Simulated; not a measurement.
# TlC2H8O, r2SCAN: a self-consistent calculation at fixed positions

Program: an electronic-structure code (development build), plane waves with its own PAW datasets. The system is an isolated atom, molecule or cluster in a periodic box.

## Input

Lengths are in Å, energies in eV and positions fractional. Keys for the starting density, mixing and convergence are left out.

```yaml
crystal:
  lattice:
    - [16.272744, 0.0, 0.0]
    - [0.0, 16.272744, 0.0]
    - [0.0, 0.0, 16.272744]
  atoms:
    - { symbol: Tl, position: [0.5, 0.5, 0.5] }
    - { symbol: C, position: [0.61509673, 0.5, 0.547283672] }
    - { symbol: H, position: [0.611515327, 0.5, 0.614171031] }
    - { symbol: H, position: [0.647556903, 0.445240489, 0.526439527] }
    - { symbol: H, position: [0.647556903, 0.554759511, 0.526439527] }
    - { symbol: C, position: [0.442451635, 0.599676692, 0.547283672] }
    - { symbol: H, position: [0.444242337, 0.596575106, 0.614171031] }
    - { symbol: H, position: [0.473644676, 0.655167782, 0.526439527] }
    - { symbol: H, position: [0.378798421, 0.600408272, 0.526439527] }
    - { symbol: O, position: [0.442550895, 0.400495231, 0.547202117] }
    - { symbol: H, position: [0.435070222, 0.387538326, 0.604902865] }
    - { symbol: H, position: [0.416949124, 0.356151663, 0.516683016] }
kpoints:
  mp_grid: { grid: [1, 1, 1], shift: [0.0, 0.0, 0.0] }
magnetization:
  spin_polarized: false
scf:
  occupations: { method: methfessel_paxton, width: 0.0759 }
  lower_state_search: "off"
hamiltonian:
  pseudopotentials: { kind: paw }
  xc: r2scan
basis:
  ecutwfc: 500
```

## Result

- Free energy: -12654.1017 eV per cell, -1054.5085 eV per atom (its zero depends on the PAW datasets)
- Energy extrapolated to zero smearing: -12654.0963 eV per cell
- Valence electrons: 35
- k-points at the start of the run: 1
- Spin: not polarised

Electrons near each atom are the smooth valence density's integral over a sphere (radii in Å: Tl 1.40, C 1.06, H 0.66, O 0.95). The spheres may overlap, only waves up to 11 Å⁻¹ are summed, and the values aren't ionic charges.

| Atom | Electrons |
|---|---|
| Tl 1 | 11.86 |
| C 2 | 4.51 |
| H 3 | 0.87 |
| H 4 | 0.88 |
| H 5 | 0.87 |
| C 6 | 4.51 |
| H 7 | 0.87 |
| H 8 | 0.87 |
| H 9 | 0.88 |
| O 10 | 6.08 |
| H 11 | 1.04 |
| H 12 | 1.03 |

Long-wave Fourier components of the smooth valence density, as its integral over the cell times exp(-iG·r), in electrons:

| h k l | d, Å | Re | Im |
|---|---|---|---|
| 0 0 1 | 16.273 | -33.0 | 6.54 |
| 0 1 0 | 16.273 | -31.0 | -0.42 |
| 1 0 0 | 16.273 | -31.1 | -0.61 |
| 0 1 1 | 11.507 | 29.4 | -5.08 |
| 0 1 -1 | 11.507 | 29.2 | 5.93 |
| 1 0 1 | 11.507 | 29.5 | -4.95 |
| 1 0 -1 | 11.507 | 29.2 | 6.13 |
| 1 1 0 | 11.507 | 27.4 | -0.01 |
| 1 -1 0 | 11.507 | 27.7 | -0.88 |
| 1 1 1 | 9.395 | -25.8 | 4.51 |
| 1 1 -1 | 9.395 | -25.9 | -4.60 |
| 1 -1 1 | 9.395 | -26.0 | 5.50 |
| 1 -1 -1 | 9.395 | -26.5 | -3.83 |
| 0 0 2 | 8.136 | 27.7 | -11.4 |

This state isn't known to be the ground state.
